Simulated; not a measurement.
# Fe5Dy, r2SCAN: a self-consistent calculation at fixed positions

Program: an electronic-structure code (development build), plane waves with its own PAW datasets. The cell is strained, with displaced atoms. It was generated, and needn't be a real material.

## Input

Lengths are in Å, energies in eV and positions fractional. Keys for the starting density, mixing and convergence are left out.

```yaml
crystal:
  lattice:
    - [2.411207, 4.199552, -0.01324]
    - [-2.431299, 4.211152, -0.020185]
    - [0.005811, -0.016147, 4.099839]
  atoms:
    - { symbol: Fe, position: [0.334275, 0.325133, 0.998761], spin: 4.0 }
    - { symbol: Fe, position: [0.6667, 0.657532, 0.001658], spin: 4.0 }
    - { symbol: Fe, position: [0.495601, 0.510176, 0.504813], spin: 4.0 }
    - { symbol: Fe, position: [0.51137, 0.989216, 0.510804], spin: 4.0 }
    - { symbol: Fe, position: [0.010739, 0.484972, 0.504488], spin: 4.0 }
    - { symbol: Dy, position: [0.998323, 0.010087, 0.023085], spin: 5.0 }
kpoints:
  mp_grid: { grid: [4, 4, 5], shift: [0.0, 0.5, 0.5] }
magnetization:
  spin_polarized: true
scf:
  occupations: { method: fermi_dirac }
hamiltonian:
  pseudopotentials: { kind: paw }
  xc: r2scan
basis:
  ecutwfc: 500
```

## Result

- Free energy: -33047.2083 eV per cell, -5507.8681 eV per atom (its zero depends on the PAW datasets)
- Energy extrapolated to zero smearing: -33047.1345 eV per cell
- Valence electrons: 100
- k-points at the start of the run: 40
- Spin: collinear
- Total spin moment of the cell: about 6.5 μB

Electrons near each atom are the smooth valence density's integral over a sphere (radii in Å: Fe 1.40, Dy 1.40). The spheres may overlap, only waves up to 11 Å⁻¹ are summed, and the values aren't ionic charges. The spin moments are the program's own, from other spheres that don't overlap.

| Atom | Electrons | Spin moment, μB |
|---|---|---|
| Fe 1 | 15.96 | 2.60 |
| Fe 2 | 15.97 | 2.60 |
| Fe 3 | 16.03 | 2.60 |
| Fe 4 | 16.03 | 2.57 |
| Fe 5 | 16.03 | 2.60 |
| Dy 6 | 17.92 | -5.25 |

Long-wave Fourier components of the smooth valence density, as its integral over the cell times exp(-iG·r), in electrons:

| h k l | d, Å | Re | Im |
|---|---|---|---|
| 0 1 0 | 4.205 | -11.4 | -1.20 |
| 1 1 0 | 4.205 | -11.3 | -2.29 |
| 1 0 0 | 4.188 | -11.4 | -0.12 |
| 0 0 1 | 4.100 | 1.81 | -0.55 |
| 1 1 -1 | 2.947 | 12.6 | 1.98 |
| 0 1 -1 | 2.945 | 12.1 | -0.17 |
| 1 0 -1 | 2.932 | 11.9 | 2.99 |
| 1 0 1 | 2.927 | 12.3 | -2.11 |
| 0 1 1 | 2.926 | 12.1 | -3.45 |
| 1 1 1 | 2.924 | 12.0 | -3.05 |
| 1 2 0 | 2.431 | 20.3 | 2.45 |
| 1 -1 0 | 2.421 | 20.5 | 3.49 |
| 2 1 0 | 2.421 | 20.3 | 0.28 |
| 0 2 0 | 2.103 | 26.3 | -0.35 |

This state isn't known to be the ground state. An open f shell has many self-consistent states, and a run often ends in a higher one.
